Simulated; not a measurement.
# Ti4Se4S, PBE +U: a self-consistent calculation at fixed positions

Program: an electronic-structure code (development build), plane waves with its own PAW datasets. The cell is a crystal's, with a point defect. It was generated, and needn't be a real material.

## Input

Lengths are in Å, energies in eV and positions fractional. Keys for the starting density, mixing and convergence are left out.

```yaml
crystal:
  lattice:
    - [5.460918, 3.16301, -0.042448]
    - [-1.824418, 3.170132, -0.02526]
    - [1.803231, 3.106924, 6.369491]
  atoms:
    - { symbol: Ti, position: [0.992623, 0.052169, 0.000687] }
    - { symbol: Ti, position: [0.475191, 0.514054, 0.998358] }
    - { symbol: Ti, position: [0.245583, 0.251181, 0.515032] }
    - { symbol: Ti, position: [0.724114, 0.736329, 0.536777] }
    - { symbol: Se, position: [0.065977, 0.388502, 0.249478] }
    - { symbol: Se, position: [0.514166, 0.887658, 0.248489] }
    - { symbol: Se, position: [0.467174, 0.152613, 0.767354] }
    - { symbol: Se, position: [0.957701, 0.628117, 0.744886] }
    - { symbol: S, position: [0.793829, 0.066431, 0.699263] }
kpoints:
  mp_grid: { grid: [3, 5, 3], shift: [0.5, 0.0, 0.0] }
magnetization:
  spin_polarized: true
scf:
  occupations: { method: fermi_dirac, width: 0.102 }
hamiltonian:
  pseudopotentials: { kind: paw }
  xc: pbe
  hubbard:
    projectors: all-electron-ortho-atomic
    sites: [{ species: Ti, l: d, u_eff: 2.03 }]
    double_counting: amf
total_charge: 1
basis:
  ecutwfc: 420
```

## Result

- Free energy: -32791.3424 eV per cell, -3643.4825 eV per atom (its zero depends on the PAW datasets)
- Energy extrapolated to zero smearing: -32791.2602 eV per cell
- Valence electrons: 117
- k-points at the start of the run: 23
- Spin: collinear
- Total spin moment of the cell: about -0.5 μB

Electrons near each atom are the smooth valence density's integral over a sphere (radii in Å: Ti 1.40, Se 1.40, S 1.32). The spheres may overlap, only waves up to 11 Å⁻¹ are summed, and the values aren't ionic charges. The spin moments are the program's own, from other spheres that don't overlap.

| Atom | Electrons | Spin moment, μB |
|---|---|---|
| Ti 1 | 10.75 | 0.46 |
| Ti 2 | 11.14 | -0.55 |
| Ti 3 | 10.96 | -0.51 |
| Ti 4 | 11.46 | 0.24 |
| Se 5 | 15.22 | 0.00 |
| Se 6 | 15.15 | 0.00 |
| Se 7 | 15.88 | 0.00 |
| Se 8 | 15.89 | 0.00 |
| S 9 | 6.82 | -0.01 |

Long-wave Fourier components of the smooth valence density, as its integral over the cell times exp(-iG·r), in electrons:

| h k l | d, Å | Re | Im |
|---|---|---|---|
| 0 0 1 | 6.402 | 0.04 | 8.01 |
| 1 0 0 | 5.691 | -1.33 | -0.37 |
| 1 0 1 | 5.630 | -11.9 | -0.90 |
| 1 0 -1 | 3.558 | 7.66 | -3.35 |
| 0 1 0 | 3.530 | 0.28 | -4.38 |
| 1 0 2 | 3.514 | 4.09 | -4.52 |
| 0 1 1 | 3.504 | 1.71 | -1.50 |
| 0 0 2 | 3.201 | -17.8 | -5.21 |
| 1 1 1 | 3.168 | 3.66 | 1.85 |
| 1 -1 0 | 3.161 | 6.69 | 6.35 |
| 2 0 1 | 3.155 | 9.85 | 2.21 |
| 1 1 0 | 2.861 | -34.0 | 1.97 |
| 2 0 0 | 2.845 | 33.9 | 1.23 |
| 1 -1 1 | 2.840 | 32.4 | 7.02 |

This state isn't known to be the ground state.
